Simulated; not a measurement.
# CH4, r2SCAN: a self-consistent calculation at fixed positions

Program: an electronic-structure code (development build), plane waves with its own PAW datasets. The system is an isolated atom, molecule or cluster in a periodic box.

## Input

Lengths are in Å, energies in eV and positions fractional. Keys for the starting density, mixing and convergence are left out.

```yaml
crystal:
  lattice:
    - [10.123258, 0.0, 0.0]
    - [0.0, 10.148944, 0.0]
    - [0.0, 0.0, 10.106912]
  atoms:
    - { symbol: C, position: [0.525204549, 0.472755154, 0.508427676] }
    - { symbol: H, position: [0.488897926, 0.576563625, 0.568263392] }
    - { symbol: H, position: [0.42451077, 0.42495961, 0.498195801] }
    - { symbol: H, position: [0.557827866, 0.503293659, 0.425197338] }
    - { symbol: H, position: [0.57548923, 0.423436375, 0.574802662] }
kpoints:
  mp_grid: { grid: [1, 1, 1], shift: [0.0, 0.0, 0.0] }
magnetization:
  spin_polarized: false
scf:
  occupations: { method: fixed }
  lower_state_search: "off"
hamiltonian:
  pseudopotentials: { kind: paw }
  xc: r2scan
basis:
  ecutwfc: 500
```

## Result

- Free energy: -315.5450 eV per cell, -63.1090 eV per atom (its zero depends on the PAW datasets)
- Valence electrons: 8
- k-points at the start of the run: 1
- Spin: not polarised

Electrons near each atom are the smooth valence density's integral over a sphere (radii in Å: C 1.06, H 0.66). The spheres may overlap, only waves up to 11 Å⁻¹ are summed, and the values aren't ionic charges.

| Atom | Electrons |
|---|---|
| C 1 | 4.66 |
| H 2 | 0.70 |
| H 3 | 0.83 |
| H 4 | 1.06 |
| H 5 | 1.02 |

Long-wave Fourier components of the smooth valence density, as its integral over the cell times exp(-iG·r), in electrons:

| h k l | d, Å | Re | Im |
|---|---|---|---|
| 0 1 0 | 10.149 | -7.29 | -1.06 |
| 1 0 0 | 10.123 | -7.35 | 0.88 |
| 0 0 1 | 10.107 | -7.38 | 0.59 |
| 1 1 0 | 7.167 | 6.83 | 0.09 |
| 1 -1 0 | 7.167 | 6.59 | -1.76 |
| 0 1 1 | 7.162 | 6.77 | 0.52 |
| 0 1 -1 | 7.162 | 6.70 | 1.50 |
| 1 0 1 | 7.152 | 6.73 | -1.32 |
| 1 0 -1 | 7.152 | 6.84 | -0.23 |
| 1 1 1 | 5.846 | -6.28 | 0.39 |
| 1 1 -1 | 5.846 | -6.32 | -0.69 |
| 1 -1 1 | 5.846 | -6.05 | 1.99 |
| 1 -1 -1 | 5.846 | -6.15 | 1.27 |
| 0 2 0 | 5.074 | 5.51 | 1.77 |

This state isn't known to be the ground state.
